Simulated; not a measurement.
# Tb2Ti2Si2O10, a composed functional: a self-consistent calculation at fixed positions

Program: an electronic-structure code (development build), plane waves with its own PAW datasets. The cell is a known structure type with other elements put in, at an estimated volume. It was generated, and needn't be a real material.

## Input

Lengths are in Å, energies in eV and positions fractional. Keys for the starting density, mixing and convergence are left out.

```yaml
crystal:
  lattice:
    - [3.30741663, 4.39254405, 0.0]
    - [3.30741663, -4.39254405, 0.0]
    - [2.89407773, 0.0, -6.51856619]
  atoms:
    - { symbol: Tb, position: [0.1673, 0.8327, 0.25] }
    - { symbol: Tb, position: [0.8327, 0.1673, 0.75] }
    - { symbol: Ti, position: [0.5, 0.5, 0.0] }
    - { symbol: Ti, position: [0.5, 0.5, 0.5] }
    - { symbol: Si, position: [0.1832, 0.8168, 0.75] }
    - { symbol: Si, position: [0.8168, 0.1832, 0.25] }
    - { symbol: O, position: [0.5717, 0.4283, 0.75] }
    - { symbol: O, position: [0.4283, 0.5717, 0.25] }
    - { symbol: O, position: [0.2522, 0.1192, 0.5892] }
    - { symbol: O, position: [0.8808, 0.7478, 0.9108] }
    - { symbol: O, position: [0.7478, 0.8808, 0.4108] }
    - { symbol: O, position: [0.1192, 0.2522, 0.0892] }
    - { symbol: O, position: [0.3926, 0.8134, 0.8812] }
    - { symbol: O, position: [0.1866, 0.6074, 0.6188] }
    - { symbol: O, position: [0.6074, 0.1866, 0.1188] }
    - { symbol: O, position: [0.8134, 0.3926, 0.3812] }
kpoints:
  mp_grid: { grid: [4, 4, 3], shift: [0.0, 0.0, 0.5] }
magnetization:
  spin_polarized: false
scf:
  occupations: { method: methfessel_paxton, width: 0.0219 }
  lower_state_search: "off"
hamiltonian:
  pseudopotentials: { kind: paw }
  xc: { exchange: { rpbe: 0.34, slater: 0.66 }, correlation: pbe }
basis:
  ecutwfc: 420
```

## Result

- Free energy: -31205.5027 eV per cell, -1950.3439 eV per atom (its zero depends on the PAW datasets)
- Energy extrapolated to zero smearing: -31205.5003 eV per cell
- Valence electrons: 130
- k-points at the start of the run: 17
- Spin: not polarised

Electrons near each atom are the smooth valence density's integral over a sphere (radii in Å: Tb 1.40, Ti 1.40, Si 1.40, O 0.95). The spheres may overlap, only waves up to 11 Å⁻¹ are summed, and the values aren't ionic charges.

| Atom | Electrons |
|---|---|
| Tb 1 | 16.90 |
| Tb 2 | 16.90 |
| Ti 3 | 11.95 |
| Ti 4 | 11.95 |
| Si 5 | 6.88 |
| Si 6 | 6.88 |
| O 7 | 5.74 |
| O 8 | 5.74 |
| O 9 | 5.79 |
| O 10 | 5.79 |
| O 11 | 5.79 |
| O 12 | 5.79 |
| O 13 | 5.80 |
| O 14 | 5.80 |
| O 15 | 5.80 |
| O 16 | 5.80 |

Long-wave Fourier components of the smooth valence density, as its integral over the cell times exp(-iG·r), in electrons:

| h k l | d, Å | Re | Im |
|---|---|---|---|
| 0 1 0 | 4.980 | -8.33 | 0.00 |
| 1 0 0 | 4.980 | -8.33 | 0.00 |
| 0 1 1 | 4.808 | 16.2 | 0.00 |
| 1 0 1 | 4.808 | -16.2 | 0.00 |
| 1 -1 0 | 4.393 | 2.97 | 0.00 |
| 1 -1 1 | 3.643 | -11.4 | 0.00 |
| 1 -1 -1 | 3.643 | 11.4 | 0.00 |
| 0 1 -1 | 3.441 | -10.1 | 0.00 |
| 1 0 -1 | 3.441 | 10.1 | 0.00 |
| 0 1 2 | 3.274 | -34.5 | 0.00 |
| 1 0 2 | 3.274 | -34.5 | 0.00 |
| 0 0 2 | 3.259 | -11.8 | 0.00 |
| 1 1 0 | 3.023 | 41.3 | 0.00 |
| 1 1 2 | 2.872 | -18.8 | 0.00 |

This state isn't known to be the ground state.
